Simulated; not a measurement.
# Yb4Cd4Au4, PBE: a self-consistent calculation at fixed positions

Program: an electronic-structure code (development build), plane waves with its own PAW datasets. The cell matches entry 1510081 of the Crystallography Open Database, at 0.986 times its volume per atom.

## Input

Lengths are in Å, energies in eV and positions fractional. Keys for the starting density, mixing and convergence are left out.

```yaml
crystal:
  lattice:
    - [7.283022, 0.0, 0.0]
    - [0.0, 4.309649, 0.0]
    - [0.0, 0.0, 8.718045]
  atoms:
    - { symbol: Yb, position: [0.04325, 0.25, 0.6799] }
    - { symbol: Yb, position: [0.45675, 0.75, 0.1799] }
    - { symbol: Yb, position: [0.54325, 0.25, 0.8201] }
    - { symbol: Yb, position: [0.95675, 0.75, 0.3201] }
    - { symbol: Cd, position: [0.1398, 0.25, 0.05949] }
    - { symbol: Cd, position: [0.3602, 0.75, 0.55949] }
    - { symbol: Cd, position: [0.6398, 0.25, 0.44051] }
    - { symbol: Cd, position: [0.8602, 0.75, 0.94051] }
    - { symbol: Au, position: [0.24977, 0.25, 0.36901] }
    - { symbol: Au, position: [0.25023, 0.75, 0.86901] }
    - { symbol: Au, position: [0.74977, 0.25, 0.13099] }
    - { symbol: Au, position: [0.75023, 0.75, 0.63099] }
kpoints:
  mp_grid: { grid: [3, 4, 2], shift: [0.0, 0.0, 0.0] }
magnetization:
  spin_polarized: false
scf:
  occupations: { method: fermi_dirac }
  lower_state_search: "off"
hamiltonian:
  pseudopotentials: { kind: paw }
  xc: pbe
basis:
  ecutwfc: 420
```

## Result

- Free energy: -140802.9582 eV per cell, -11733.5799 eV per atom (its zero depends on the PAW datasets)
- Energy extrapolated to zero smearing: -140802.6941 eV per cell
- Valence electrons: 252
- k-points at the start of the run: 12
- Spin: not polarised

Electrons near each atom are the smooth valence density's integral over a sphere (radii in Å: Yb 1.40, Cd 1.40, Au 1.40). The spheres may overlap, only waves up to 11 Å⁻¹ are summed, and the values aren't ionic charges.

| Atom | Electrons |
|---|---|
| Yb 1 | 22.00 |
| Yb 2 | 22.00 |
| Yb 3 | 22.00 |
| Yb 4 | 22.00 |
| Cd 5 | 18.83 |
| Cd 6 | 18.83 |
| Cd 7 | 18.83 |
| Cd 8 | 18.83 |
| Au 9 | 17.93 |
| Au 10 | 17.93 |
| Au 11 | 17.93 |
| Au 12 | 17.93 |

Long-wave Fourier components of the smooth valence density, as its integral over the cell times exp(-iG·r), in electrons:

| h k l | d, Å | Re | Im |
|---|---|---|---|
| 1 0 1 | 5.589 | 7.23 | 0.00 |
| 1 0 -1 | 5.589 | 7.23 | 0.00 |
| 0 0 2 | 4.359 | -6.41 | 0.00 |
| 0 1 1 | 3.863 | 3.43 | 0.00 |
| 0 1 -1 | 3.863 | -3.43 | 0.00 |
| 1 0 2 | 3.740 | 7.87 | 0.00 |
| 1 0 -2 | 3.740 | -7.87 | 0.00 |
| 2 0 0 | 3.642 | -3.40 | 0.00 |
| 1 1 1 | 3.413 | 1.56 | 0.00 |
| 1 1 -1 | 3.413 | 1.56 | 0.00 |
| 1 -1 1 | 3.413 | -1.56 | 0.00 |
| 1 -1 -1 | 3.413 | -1.56 | 0.00 |
| 2 0 1 | 3.360 | 11.8 | 0.00 |
| 2 0 -1 | 3.360 | -11.8 | 0.00 |

This state isn't known to be the ground state.
